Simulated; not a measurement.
# PtCoF6, r2SCAN: a self-consistent calculation at fixed positions

Program: an electronic-structure code (development build), plane waves with its own PAW datasets. The cell is strained, with displaced atoms. It was generated, and needn't be a real material.

## Input

Lengths are in Å, energies in eV and positions fractional. Keys for the starting density, mixing and convergence are left out.

```yaml
crystal:
  lattice:
    - [4.82641, -0.010045, 0.039675]
    - [-2.421904, 4.114277, -0.073587]
    - [0.042327, -2.796641, 4.560424]
  atoms:
    - { symbol: Pt, position: [0.963419, 0.983983, 0.992443] }
    - { symbol: Co, position: [0.508352, 0.981444, 0.489245] }
    - { symbol: F, position: [0.216072, 0.842873, 0.758936] }
    - { symbol: F, position: [0.898696, 0.099517, 0.696425] }
    - { symbol: F, position: [0.689704, 0.560395, 0.787885] }
    - { symbol: F, position: [0.754615, 0.055921, 0.222859] }
    - { symbol: F, position: [0.11152, 0.881543, 0.200475] }
    - { symbol: F, position: [0.34651, 0.467927, 0.217845] }
kpoints:
  mp_grid: { grid: [5, 5, 4], shift: [0.5, 0.5, 0.5] }
magnetization:
  spin_polarized: false
scf:
  occupations: { method: fermi_dirac }
  lower_state_search: "off"
hamiltonian:
  pseudopotentials: { kind: paw }
  xc: r2scan
basis:
  ecutwfc: 500
```

## Result

- Free energy: -22512.5319 eV per cell, -2814.0665 eV per atom (its zero depends on the PAW datasets)
- Energy extrapolated to zero smearing: -22512.4401 eV per cell
- Valence electrons: 77
- k-points at the start of the run: 50
- Spin: not polarised

Electrons near each atom are the smooth valence density's integral over a sphere (radii in Å: Pt 1.40, Co 1.39, F 0.96). The spheres may overlap, only waves up to 11 Å⁻¹ are summed, and the values aren't ionic charges.

| Atom | Electrons |
|---|---|
| Pt 1 | 21.16 |
| Co 2 | 16.95 |
| F 3 | 6.82 |
| F 4 | 6.79 |
| F 5 | 7.40 |
| F 6 | 7.19 |
| F 7 | 6.97 |
| F 8 | 6.90 |

Long-wave Fourier components of the smooth valence density, as the integral over the cell of the density times exp(-iG·r), in electrons:

| h k l | d, Å | Re | Im |
|---|---|---|---|
| 0 0 1 | 4.523 | 3.37 | -0.31 |
| 1 0 0 | 3.973 | 3.98 | 4.05 |
| 0 1 -1 | 3.960 | 0.58 | 4.08 |
| 1 -1 0 | 3.955 | 4.06 | 5.01 |
| 1 -1 1 | 3.595 | 33.1 | -3.93 |
| 1 0 -1 | 3.541 | 29.2 | -3.25 |
| 0 1 0 | 3.475 | 31.5 | 7.09 |
| 0 1 -2 | 2.649 | 18.5 | 2.30 |
| 1 0 1 | 2.629 | 14.9 | 3.67 |
| 1 -1 -1 | 2.597 | 15.2 | -3.30 |
| 2 -1 0 | 2.413 | 8.76 | 1.80 |
| 1 -2 1 | 2.386 | 6.61 | -4.51 |
| 1 1 -1 | 2.378 | 4.81 | 1.92 |
| 1 -1 2 | 2.303 | -1.12 | 0.76 |

This state isn't known to be the ground state. Spin polarisation was switched off, and a magnetic state may lie much lower.
